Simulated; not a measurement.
# PdAg2, r2SCAN: a self-consistent calculation at fixed positions

Program: an electronic-structure code (development build), plane waves with its own PAW datasets. The cell is a known structure type with other elements put in, at an estimated volume. It was generated, and needn't be a real material.

## Input

Lengths are in Å, energies in eV and positions fractional. Keys for the starting density, mixing and convergence are left out.

```yaml
crystal:
  lattice:
    - [0.0, 2.967447, 2.967447]
    - [2.967447, 0.0, 2.967447]
    - [2.967447, 2.967447, 0.0]
  atoms:
    - { symbol: Pd, position: [0.0, 0.0, 0.0] }
    - { symbol: Ag, position: [0.25, 0.25, 0.25] }
    - { symbol: Ag, position: [0.75, 0.75, 0.75] }
kpoints:
  mp_grid: { grid: [5, 5, 5], shift: [0.0, 0.0, 0.0] }
magnetization:
  spin_polarized: false
scf:
  occupations: { method: fermi_dirac, width: 0.0655 }
  lower_state_search: "off"
hamiltonian:
  pseudopotentials: { kind: paw }
  xc: r2scan
basis:
  ecutwfc: 500
```

## Result

- Free energy: -22192.5535 eV per cell, -7397.5178 eV per atom (its zero depends on the PAW datasets)
- Energy extrapolated to zero smearing: -22192.5419 eV per cell
- Valence electrons: 56
- k-points at the start of the run: 10
- Spin: not polarised

Electrons near each atom are the smooth valence density's integral over a sphere (radii in Å: Pd 1.40, Ag 1.40). The spheres may overlap, only waves up to 11 Å⁻¹ are summed, and the values aren't ionic charges.

| Atom | Electrons |
|---|---|
| Pd 1 | 17.63 |
| Ag 2 | 18.25 |
| Ag 3 | 18.25 |

Long-wave Fourier components of the smooth valence density, as its integral over the cell times exp(-iG·r), in electrons:

| h k l | d, Å | Re | Im |
|---|---|---|---|
| 0 0 1 | 3.426 | 12.8 | 0.00 |
| 0 1 0 | 3.426 | 12.8 | 0.00 |
| 1 0 0 | 3.426 | 12.8 | 0.00 |
| 1 1 1 | 3.426 | 12.8 | 0.00 |
| 0 1 1 | 2.967 | -13.4 | 0.00 |
| 1 0 1 | 2.967 | -13.4 | 0.00 |
| 1 1 0 | 2.967 | -13.4 | 0.00 |
| 0 1 -1 | 2.098 | 25.9 | 0.00 |
| 1 0 -1 | 2.098 | 25.9 | 0.00 |
| 1 1 2 | 2.098 | 25.9 | 0.00 |
| 1 -1 0 | 2.098 | 25.9 | 0.00 |
| 1 2 1 | 2.098 | 25.9 | 0.00 |
| 2 1 1 | 2.098 | 25.9 | 0.00 |
| 0 1 2 | 1.789 | 6.14 | 0.00 |

This state isn't known to be the ground state.
